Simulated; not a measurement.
# F6HgBiCs2, r2SCAN: a self-consistent calculation at fixed positions

Program: an electronic-structure code (development build), plane waves with its own PAW datasets. The cell is a known structure type with other elements put in, then strained and with its atoms displaced. It was generated, and needn't be a real material.

## Input

Lengths are in Å, energies in eV and positions fractional. Keys for the starting density, mixing and convergence are left out.

```yaml
crystal:
  lattice:
    - [-0.116382, 4.542094, 4.81148]
    - [4.539228, -0.026793, 4.721892]
    - [4.665433, 4.578711, -0.152999]
  atoms:
    - { symbol: F, position: [0.777228, 0.213758, 0.23675] }
    - { symbol: F, position: [0.311092, 0.741346, 0.213006] }
    - { symbol: F, position: [0.258464, 0.782815, 0.769] }
    - { symbol: F, position: [0.746624, 0.246681, 0.760152] }
    - { symbol: F, position: [0.216082, 0.224628, 0.735359] }
    - { symbol: F, position: [0.770865, 0.724829, 0.248066] }
    - { symbol: Hg, position: [0.495785, 0.505105, 0.503092] }
    - { symbol: Bi, position: [0.016666, 0.03691, 0.979014] }
    - { symbol: Cs, position: [0.267274, 0.239769, 0.23643] }
    - { symbol: Cs, position: [0.732398, 0.792107, 0.751781] }
kpoints:
  mp_grid: { grid: [4, 4, 3], shift: [0.5, 0.0, 0.0] }
magnetization:
  spin_polarized: false
scf:
  occupations: { method: fermi_dirac }
  lower_state_search: "off"
hamiltonian:
  pseudopotentials: { kind: paw }
  xc: r2scan
basis:
  ecutwfc: 500
```

## Result

- Free energy: -42474.2408 eV per cell, -4247.4241 eV per atom (its zero depends on the PAW datasets)
- Energy extrapolated to zero smearing: -42474.1953 eV per cell
- Valence electrons: 95
- k-points at the start of the run: 24
- Spin: not polarised

Electrons near each atom are the smooth valence density's integral over a sphere (radii in Å: F 0.96, Hg 1.40, Bi 1.40, Cs 1.40). The spheres may overlap, only waves up to 11 Å⁻¹ are summed, and the values aren't ionic charges.

| Atom | Electrons |
|---|---|
| F 1 | 6.75 |
| F 2 | 6.70 |
| F 3 | 6.73 |
| F 4 | 6.71 |
| F 5 | 6.81 |
| F 6 | 6.68 |
| Hg 7 | 18.48 |
| Bi 8 | 12.96 |
| Cs 9 | 6.68 |
| Cs 10 | 6.68 |

Long-wave Fourier components of the smooth valence density, as its integral over the cell times exp(-iG·r), in electrons:

| h k l | d, Å | Re | Im |
|---|---|---|---|
| 0 0 1 | 5.531 | -2.10 | 1.89 |
| 1 0 0 | 5.474 | -6.38 | -1.10 |
| 0 1 0 | 5.343 | -1.06 | -2.10 |
| 1 1 1 | 5.303 | -1.27 | -1.40 |
| 1 1 0 | 4.838 | 28.5 | -8.17 |
| 0 1 1 | 4.656 | 29.3 | 3.12 |
| 1 0 1 | 4.574 | 28.6 | 0.67 |
| 1 0 -1 | 3.444 | 17.3 | -3.27 |
| 0 1 -1 | 3.346 | 17.4 | -4.47 |
| 2 1 1 | 3.301 | 18.6 | -5.96 |
| 1 2 1 | 3.272 | 18.7 | -8.99 |
| 1 1 2 | 3.265 | 17.3 | 3.12 |
| 1 -1 0 | 3.260 | 17.7 | 4.97 |
| 1 1 -1 | 2.945 | -3.92 | -4.67 |

This state isn't known to be the ground state.
